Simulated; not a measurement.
# Cu3O3, a composed functional: a self-consistent calculation at fixed positions

Program: an electronic-structure code (development build), plane waves with its own PAW datasets. The cell is a known structure type with other elements put in, at an estimated volume. It was generated, and needn't be a real material.

## Input

Lengths are in Å, energies in eV and positions fractional. Keys for the starting density, mixing and convergence are left out.

```yaml
crystal:
  lattice:
    - [3.990249, 0.0, 0.0]
    - [0.0, 3.990249, 0.0]
    - [0.0, 0.0, 3.990249]
  atoms:
    - { symbol: Cu, position: [0.0, 0.5, 0.5], spin: 1.0 }
    - { symbol: Cu, position: [0.5, 0.0, 0.5], spin: -1.0 }
    - { symbol: Cu, position: [0.5, 0.5, 0.0], spin: -1.0 }
    - { symbol: O, position: [0.5, 0.0, 0.0] }
    - { symbol: O, position: [0.0, 0.5, 0.0] }
    - { symbol: O, position: [0.0, 0.0, 0.5] }
kpoints:
  mp_grid: { grid: [5, 5, 5], shift: [0.5, 0.5, 0.5] }
magnetization:
  spin_polarized: true
scf:
  occupations: { method: fermi_dirac }
hamiltonian:
  pseudopotentials: { kind: paw }
  xc: { exchange: r2scan, correlation: pbe }
basis:
  ecutwfc: 500
```

## Result

- Free energy: -21592.1378 eV per cell, -3598.6896 eV per atom (its zero depends on the PAW datasets)
- Energy extrapolated to zero smearing: -21592.0721 eV per cell
- Valence electrons: 75
- k-points at the start of the run: 18
- Spin: collinear
- Total spin moment of the cell: about -0.7 μB

Electrons near each atom are the smooth valence density's integral over a sphere (radii in Å: Cu 1.40, O 0.95). The spheres may overlap, only waves up to 11 Å⁻¹ are summed, and the values aren't ionic charges. The spin moments are the program's own, from other spheres that don't overlap.

| Atom | Electrons | Spin moment, μB |
|---|---|---|
| Cu 1 | 18.76 | -0.13 |
| Cu 2 | 18.76 | -0.13 |
| Cu 3 | 18.76 | -0.13 |
| O 4 | 5.66 | -0.08 |
| O 5 | 5.66 | -0.08 |
| O 6 | 5.66 | -0.08 |

Long-wave Fourier components of the smooth valence density, as its integral over the cell times exp(-iG·r), in electrons:

| h k l | d, Å | Re | Im |
|---|---|---|---|
| 0 0 1 | 3.990 | -10.7 | 0.00 |
| 0 1 0 | 3.990 | -10.7 | 0.00 |
| 1 0 0 | 3.990 | -10.7 | 0.00 |
| 0 1 1 | 2.821 | -18.2 | 0.00 |
| 0 1 -1 | 2.821 | -18.2 | 0.00 |
| 1 0 1 | 2.821 | -18.2 | 0.00 |
| 1 0 -1 | 2.821 | -18.2 | 0.00 |
| 1 1 0 | 2.821 | -18.2 | 0.00 |
| 1 -1 0 | 2.821 | -18.2 | 0.00 |
| 1 1 1 | 2.304 | 27.1 | 0.00 |
| 1 1 -1 | 2.304 | 27.1 | 0.00 |
| 1 -1 1 | 2.304 | 27.1 | 0.00 |
| 1 -1 -1 | 2.304 | 27.1 | 0.00 |
| 0 0 2 | 1.995 | 43.1 | 0.00 |

This state isn't known to be the ground state.
